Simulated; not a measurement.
# Ca3O6H6, a composed functional: a self-consistent calculation at fixed positions

Program: an electronic-structure code (development build), plane waves with its own PAW datasets. The cell is a slab in vacuum. It was generated, and needn't be a real material.

## Input

Lengths are in Å, energies in eV and positions fractional. Keys for the starting density, mixing and convergence are left out.

```yaml
crystal:
  lattice:
    - [5.061836, 0.0, 0.0]
    - [-0.068407, -3.633128, 0.0]
    - [0.0, 0.0, 25.02342383]
  atoms:
    - { symbol: Ca, position: [0.988078, 0.571732, 0.42022696] }
    - { symbol: Ca, position: [0.979599, 0.064326, 0.54037298] }
    - { symbol: Ca, position: [0.963645, 0.548769, 0.66031827] }
    - { symbol: O, position: [0.229009, 0.582541, 0.34044146] }
    - { symbol: O, position: [0.221927, 0.070029, 0.45964534] }
    - { symbol: O, position: [0.205891, 0.565181, 0.58040822] }
    - { symbol: O, position: [0.757478, 0.075362, 0.38065766] }
    - { symbol: O, position: [0.746991, 0.566417, 0.49947691] }
    - { symbol: O, position: [0.736169, 0.055003, 0.61985371] }
    - { symbol: H, position: [0.414967, 0.577185, 0.33968173] }
    - { symbol: H, position: [0.403951, 0.072133, 0.45982043] }
    - { symbol: H, position: [0.39297, 0.56432, 0.58039064] }
    - { symbol: H, position: [0.575677, 0.075496, 0.38119759] }
    - { symbol: H, position: [0.561199, 0.568094, 0.50041027] }
    - { symbol: H, position: [0.549374, 0.056425, 0.62019218] }
kpoints:
  mp_grid: { grid: [4, 5, 1], shift: [0.0, 0.5, 0.0] }
magnetization:
  spin_polarized: false
scf:
  occupations: { method: cold, width: 0.0119 }
  lower_state_search: "off"
hamiltonian:
  pseudopotentials: { kind: paw }
  xc: { exchange: { rpbe: 0.12, rpw86: 0.88 }, correlation: pbe }
efield:
  axis: 3
  dipole_correction: true
  amplitude: 0.109
basis:
  ecutwfc: 420
```

## Result

- Free energy: -9042.2341 eV per cell, -602.8156 eV per atom (its zero depends on the PAW datasets)
- Energy extrapolated to zero smearing: -9042.2342 eV per cell
- Valence electrons: 72
- k-points at the start of the run: 11
- Spin: not polarised

Electrons near each atom are the smooth valence density's integral over a sphere (radii in Å: Ca 1.40, O 0.95, H 0.66). The spheres may overlap, only waves up to 11 Å⁻¹ are summed, and the values aren't ionic charges.

| Atom | Electrons |
|---|---|
| Ca 1 | 8.57 |
| Ca 2 | 8.59 |
| Ca 3 | 8.42 |
| O 4 | 5.64 |
| O 5 | 5.89 |
| O 6 | 5.87 |
| O 7 | 5.80 |
| O 8 | 5.87 |
| O 9 | 5.87 |
| H 10 | 1.12 |
| H 11 | 1.19 |
| H 12 | 1.11 |
| H 13 | 1.19 |
| H 14 | 1.13 |
| H 15 | 1.11 |

Long-wave Fourier components of the smooth valence density, as its integral over the cell times exp(-iG·r), in electrons:

| h k l | d, Å | Re | Im |
|---|---|---|---|
| 0 0 1 | 25.023 | -57.2 | 1.69 |
| 0 0 2 | 12.512 | 23.9 | -1.29 |
| 0 0 3 | 8.341 | 4.89 | -0.56 |
| 0 0 4 | 6.256 | -14.2 | 1.69 |
| 1 0 0 | 5.061 | 22.0 | 3.26 |
| 0 0 5 | 5.005 | 6.82 | -1.12 |
| 1 0 1 | 4.960 | -22.3 | 1.25 |
| 1 0 -1 | 4.960 | -12.6 | -6.93 |
| 1 0 2 | 4.692 | 11.9 | -2.19 |
| 1 0 -2 | 4.692 | 2.85 | 4.81 |
| 1 0 3 | 4.327 | 1.62 | 0.01 |
| 1 0 -3 | 4.327 | 0.07 | 2.50 |
| 0 0 6 | 4.171 | 3.70 | -0.42 |
| 1 0 4 | 3.935 | -8.46 | 1.69 |

This state isn't known to be the ground state.
